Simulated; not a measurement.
# Y2Se6Bi2Mg2, PBE with spin-orbit coupling: a self-consistent calculation at fixed positions

Program: an electronic-structure code (development build), plane waves with its own PAW datasets. The cell is a known structure type with other elements put in, at an estimated volume. It was generated, and needn't be a real material.

## Input

Lengths are in Å, energies in eV and positions fractional. Keys for the starting density, mixing and convergence are left out.

```yaml
crystal:
  lattice:
    - [4.169083, 0.0, 0.0]
    - [2.084541, -6.899296, 0.0]
    - [0.0, 0.0, -10.460572]
  atoms:
    - { symbol: "Y", position: [0.0, 0.0, 0.0] }
    - { symbol: "Y", position: [0.0, 0.0, 0.5] }
    - { symbol: Se, position: [0.63717, 0.72566, 0.95087] }
    - { symbol: Se, position: [0.36283, 0.27434, 0.45087] }
    - { symbol: Se, position: [0.36283, 0.27434, 0.04913] }
    - { symbol: Se, position: [0.63717, 0.72566, 0.54913] }
    - { symbol: Bi, position: [0.53155, 0.9369, 0.75] }
    - { symbol: Bi, position: [0.46845, 0.0631, 0.25] }
    - { symbol: Se, position: [0.0787, 0.8426, 0.25] }
    - { symbol: Se, position: [0.9213, 0.1574, 0.75] }
    - { symbol: Mg, position: [0.24967, 0.50066, 0.75] }
    - { symbol: Mg, position: [0.75033, 0.49934, 0.25] }
kpoints:
  mp_grid: { grid: [5, 3, 2], shift: [0.5, 0.0, 0.5] }
magnetization:
  noncollinear: true
  spin_orbit: true
scf:
  occupations: { method: gaussian, width: 0.1167 }
hamiltonian:
  pseudopotentials: { kind: paw_fr }
  xc: pbe
basis:
  ecutwfc: 420
```

## Result

- Free energy: -69242.5305 eV per cell, -5770.2109 eV per atom (its zero depends on the PAW datasets)
- Energy extrapolated to zero smearing: -69242.5151 eV per cell
- Valence electrons: 168
- k-points at the start of the run: 8
- Spin: spinor wavefunctions, with every site's spin moment under 0.01 μB

Electrons near each atom are the smooth valence density's integral over a sphere (radii in Å: Y 1.40, Se 1.40, Bi 1.40, Mg 1.40). The spheres may overlap, only waves up to 11 Å⁻¹ are summed, and the values aren't ionic charges.

| Atom | Electrons |
|---|---|
| Y 1 | 8.94 |
| Y 2 | 8.94 |
| Se 3 | 15.12 |
| Se 4 | 15.12 |
| Se 5 | 15.12 |
| Se 6 | 15.12 |
| Bi 7 | 13.20 |
| Bi 8 | 13.20 |
| Se 9 | 15.27 |
| Se 10 | 15.27 |
| Mg 11 | 8.65 |
| Mg 12 | 8.65 |

Long-wave Fourier components of the smooth valence density, as its integral over the cell times exp(-iG·r), in electrons:

| h k l | d, Å | Re | Im |
|---|---|---|---|
| 0 1 0 | 6.899 | 31.3 | 0.00 |
| 0 1 1 | 5.759 | -2.76 | 0.00 |
| 0 1 -1 | 5.759 | 2.76 | 0.00 |
| 0 0 2 | 5.230 | -6.48 | 0.00 |
| 0 1 2 | 4.168 | -9.66 | 0.00 |
| 0 1 -2 | 4.168 | -9.66 | 0.00 |
| 1 0 0 | 3.991 | -16.9 | 0.00 |
| 1 1 0 | 3.991 | -16.9 | 0.00 |
| 1 0 1 | 3.729 | -11.5 | 0.00 |
| 1 0 -1 | 3.729 | 11.5 | 0.00 |
| 1 1 1 | 3.729 | 11.5 | 0.00 |
| 1 1 -1 | 3.729 | -11.5 | 0.00 |
| 0 2 0 | 3.450 | -14.8 | 0.00 |
| 0 2 1 | 3.276 | 13.1 | 0.00 |

This state isn't known to be the ground state.
